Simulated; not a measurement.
# Pb2Tm2Zn2Te6, a composed functional: a self-consistent calculation at fixed positions

Program: an electronic-structure code (development build), plane waves with its own PAW datasets. The cell is a known structure type with other elements put in, at an estimated volume. It was generated, and needn't be a real material.

## Input

Lengths are in Å, energies in eV and positions fractional. Keys for the starting density, mixing and convergence are left out.

```yaml
crystal:
  lattice:
    - [4.197817, 0.0, 0.0]
    - [2.098908, -8.069047, 0.0]
    - [0.0, 0.0, -11.12024]
  atoms:
    - { symbol: Pb, position: [0.74493, 0.51014, 0.75] }
    - { symbol: Pb, position: [0.25507, 0.48986, 0.25] }
    - { symbol: Tm, position: [0.0, 0.0, 0.0] }
    - { symbol: Tm, position: [0.0, 0.0, 0.5] }
    - { symbol: Zn, position: [0.46039, 0.07922, 0.75] }
    - { symbol: Zn, position: [0.53961, 0.92078, 0.25] }
    - { symbol: Te, position: [0.37837, 0.24326, 0.94548] }
    - { symbol: Te, position: [0.62163, 0.75674, 0.44548] }
    - { symbol: Te, position: [0.62163, 0.75674, 0.05452] }
    - { symbol: Te, position: [0.37837, 0.24326, 0.55452] }
    - { symbol: Te, position: [0.05891, 0.88218, 0.75] }
    - { symbol: Te, position: [0.94109, 0.11782, 0.25] }
kpoints:
  mp_grid: { grid: [5, 3, 2], shift: [0.0, 0.5, 0.5] }
magnetization:
  spin_polarized: false
scf:
  occupations: { method: fermi_dirac }
  lower_state_search: "off"
hamiltonian:
  pseudopotentials: { kind: paw }
  xc:
    exchange: { pbe: { weight: 1.0, kappa: 0.849, mu: 0.2377 } }
    correlation: { pbe: { weight: 1.0, beta: 0.0661 } }
basis:
  ecutwfc: 420
```

## Result

- Free energy: -98397.8583 eV per cell, -8199.8215 eV per atom (its zero depends on the PAW datasets)
- Energy extrapolated to zero smearing: -98397.4351 eV per cell
- Valence electrons: 194
- k-points at the start of the run: 8
- Spin: not polarised

Electrons near each atom are the smooth valence density's integral over a sphere (radii in Å: Pb 1.40, Tm 1.40, Zn 1.40, Te 1.40). The spheres may overlap, only waves up to 11 Å⁻¹ are summed, and the values aren't ionic charges.

| Atom | Electrons |
|---|---|
| Pb 1 | 11.74 |
| Pb 2 | 11.74 |
| Tm 3 | 21.02 |
| Tm 4 | 21.02 |
| Zn 5 | 11.41 |
| Zn 6 | 11.41 |
| Te 7 | 14.22 |
| Te 8 | 14.22 |
| Te 9 | 14.22 |
| Te 10 | 14.22 |
| Te 11 | 14.28 |
| Te 12 | 14.28 |

Long-wave Fourier components of the smooth valence density, as its integral over the cell times exp(-iG·r), in electrons:

| h k l | d, Å | Re | Im |
|---|---|---|---|
| 0 1 0 | 8.069 | 62.0 | 0.00 |
| 0 1 1 | 6.531 | 8.88 | 0.00 |
| 0 1 -1 | 6.531 | -8.88 | 0.00 |
| 0 0 2 | 5.560 | 11.6 | 0.00 |
| 0 1 2 | 4.578 | 23.9 | 0.00 |
| 0 1 -2 | 4.578 | 23.9 | 0.00 |
| 1 1 0 | 4.063 | 5.20 | 0.00 |
| 1 0 0 | 4.063 | 5.20 | 0.00 |
| 0 2 0 | 4.035 | 21.1 | 0.00 |
| 1 0 1 | 3.816 | 5.25 | 0.00 |
| 1 0 -1 | 3.816 | -5.25 | 0.00 |
| 1 1 1 | 3.816 | -5.25 | 0.00 |
| 1 1 -1 | 3.816 | 5.25 | 0.00 |
| 0 2 1 | 3.793 | -3.13 | 0.00 |

This state isn't known to be the ground state.
